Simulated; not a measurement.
# Ba2Ti2O6, r2SCAN: a self-consistent calculation at fixed positions

Program: an electronic-structure code (development build), plane waves with its own PAW datasets. The cell matches entry 9014230 of the Crystallography Open Database, at 0.966 times its volume per atom.

## Input

Lengths are in Å, energies in eV and positions fractional. Keys for the starting density, mixing and convergence are left out.

```yaml
crystal:
  lattice:
    - [3.96829349, 0.0110209, 3.95721329]
    - [0.01105055, 3.95722317, 0.0]
    - [3.94619239, -0.0110209, -3.95721329]
  atoms:
    - { symbol: Ba, position: [0.0, 0.0, 0.0] }
    - { symbol: Ba, position: [0.5, 0.0, 0.5] }
    - { symbol: Ti, position: [0.488, 0.488, 0.0] }
    - { symbol: Ti, position: [0.988, 0.488, 0.5] }
    - { symbol: O, position: [0.26555, 0.5116, 0.24605] }
    - { symbol: O, position: [0.76555, 0.5116, 0.74605] }
    - { symbol: O, position: [0.26555, 0.5116, 0.75395] }
    - { symbol: O, position: [0.76555, 0.5116, 0.25395] }
    - { symbol: O, position: [0.0116, 0.0195, 0.5] }
    - { symbol: O, position: [0.5116, 0.0195, 0.0] }
kpoints:
  mp_grid: { grid: [3, 5, 3], shift: [0.0, 0.5, 0.0] }
magnetization:
  spin_polarized: true
scf:
  occupations: { method: fermi_dirac }
hamiltonian:
  pseudopotentials: { kind: paw }
  xc: r2scan
basis:
  ecutwfc: 500
```

## Result

- Free energy: -20367.5230 eV per cell, -2036.7523 eV per atom (its zero depends on the PAW datasets)
- Energy extrapolated to zero smearing: -20367.5230 eV per cell
- Valence electrons: 80
- k-points at the start of the run: 16
- Spin: collinear, with every site's spin moment under 0.01 μB

Electrons near each atom are the smooth valence density's integral over a sphere (radii in Å: Ba 1.40, Ti 1.40, O 0.95). The spheres may overlap, only waves up to 11 Å⁻¹ are summed, and the values aren't ionic charges.

| Atom | Electrons |
|---|---|
| Ba 1 | 7.47 |
| Ba 2 | 7.47 |
| Ti 3 | 12.07 |
| Ti 4 | 12.07 |
| O 5 | 5.78 |
| O 6 | 5.78 |
| O 7 | 5.78 |
| O 8 | 5.78 |
| O 9 | 5.78 |
| O 10 | 5.78 |

Long-wave Fourier components of the smooth valence density, as its integral over the cell times exp(-iG·r), in electrons:

| h k l | d, Å | Re | Im |
|---|---|---|---|
| 1 0 -1 | 3.957 | -17.0 | -1.09 |
| 1 0 1 | 3.957 | -17.0 | -1.09 |
| 0 1 0 | 3.957 | -17.0 | -1.09 |
| 2 0 0 | 2.802 | 10.9 | 4.24 |
| 1 1 1 | 2.802 | 10.9 | 4.24 |
| 1 1 -1 | 2.802 | 10.9 | 4.24 |
| 0 0 2 | 2.794 | 10.8 | 0.00 |
| 1 -1 -1 | 2.794 | 10.8 | 0.00 |
| 1 -1 1 | 2.794 | 10.8 | 0.00 |
| 2 1 0 | 2.291 | 13.5 | -8.41 |
| 0 1 2 | 2.283 | 13.9 | -2.82 |
| 0 1 -2 | 2.283 | 13.9 | -2.82 |
| 2 -1 0 | 2.283 | 13.9 | -2.82 |
| 2 0 -2 | 1.979 | 28.8 | -1.87 |

This state isn't known to be the ground state.
